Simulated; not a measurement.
# Zr4Re2C4, r2SCAN: a self-consistent calculation at fixed positions

Program: an electronic-structure code (development build), plane waves with its own PAW datasets. The cell is a known structure type with other elements put in, at an estimated volume. It was generated, and needn't be a real material.

## Input

Lengths are in Å, energies in eV and positions fractional. Keys for the starting density, mixing and convergence are left out.

```yaml
crystal:
  lattice:
    - [6.06811105, 0.0, 0.0]
    - [0.0, 6.06811105, 0.0]
    - [0.0, 0.0, 3.28097783]
  atoms:
    - { symbol: Zr, position: [0.18, 0.68, 0.5] }
    - { symbol: Zr, position: [0.32, 0.18, 0.5] }
    - { symbol: Zr, position: [0.82, 0.32, 0.5] }
    - { symbol: Zr, position: [0.68, 0.82, 0.5] }
    - { symbol: Re, position: [0.0, 0.0, 0.0] }
    - { symbol: Re, position: [0.5, 0.5, 0.0] }
    - { symbol: C, position: [0.389, 0.889, 0.0] }
    - { symbol: C, position: [0.111, 0.389, 0.0] }
    - { symbol: C, position: [0.611, 0.111, 0.0] }
    - { symbol: C, position: [0.889, 0.611, 0.0] }
kpoints:
  mp_grid: { grid: [3, 3, 6], shift: [0.5, 0.5, 0.5] }
magnetization:
  spin_polarized: false
scf:
  occupations: { method: fermi_dirac }
  lower_state_search: "off"
hamiltonian:
  pseudopotentials: { kind: paw }
  xc: r2scan
basis:
  ecutwfc: 500
```

## Result

- Free energy: -39550.9196 eV per cell, -3955.0920 eV per atom (its zero depends on the PAW datasets)
- Energy extrapolated to zero smearing: -39550.8776 eV per cell
- Valence electrons: 94
- k-points at the start of the run: 9
- Spin: not polarised

Electrons near each atom are the smooth valence density's integral over a sphere (radii in Å: Zr 1.40, Re 1.40, C 1.06). The spheres may overlap, only waves up to 11 Å⁻¹ are summed, and the values aren't ionic charges.

| Atom | Electrons |
|---|---|
| Zr 1 | 10.49 |
| Zr 2 | 10.49 |
| Zr 3 | 10.49 |
| Zr 4 | 10.49 |
| Re 5 | 13.98 |
| Re 6 | 13.98 |
| C 7 | 3.80 |
| C 8 | 3.80 |
| C 9 | 3.80 |
| C 10 | 3.80 |

Long-wave Fourier components of the smooth valence density, as its integral over the cell times exp(-iG·r), in electrons:

| h k l | d, Å | Re | Im |
|---|---|---|---|
| 1 1 0 | 4.291 | 9.01 | 0.00 |
| 1 -1 0 | 4.291 | 9.01 | 0.00 |
| 0 0 1 | 3.281 | 1.63 | 0.00 |
| 0 2 0 | 3.034 | 3.06 | 0.00 |
| 2 0 0 | 3.034 | 3.06 | 0.00 |
| 1 2 0 | 2.714 | -9.25 | 0.00 |
| 1 -2 0 | 2.714 | 9.25 | 0.00 |
| 2 1 0 | 2.714 | 9.25 | 0.00 |
| 2 -1 0 | 2.714 | -9.25 | 0.00 |
| 1 1 1 | 2.606 | 12.9 | 0.00 |
| 1 1 -1 | 2.606 | 12.9 | 0.00 |
| 1 -1 1 | 2.606 | 12.9 | 0.00 |
| 1 -1 -1 | 2.606 | 12.9 | 0.00 |
| 0 2 1 | 2.228 | 21.7 | 0.00 |

This state isn't known to be the ground state.
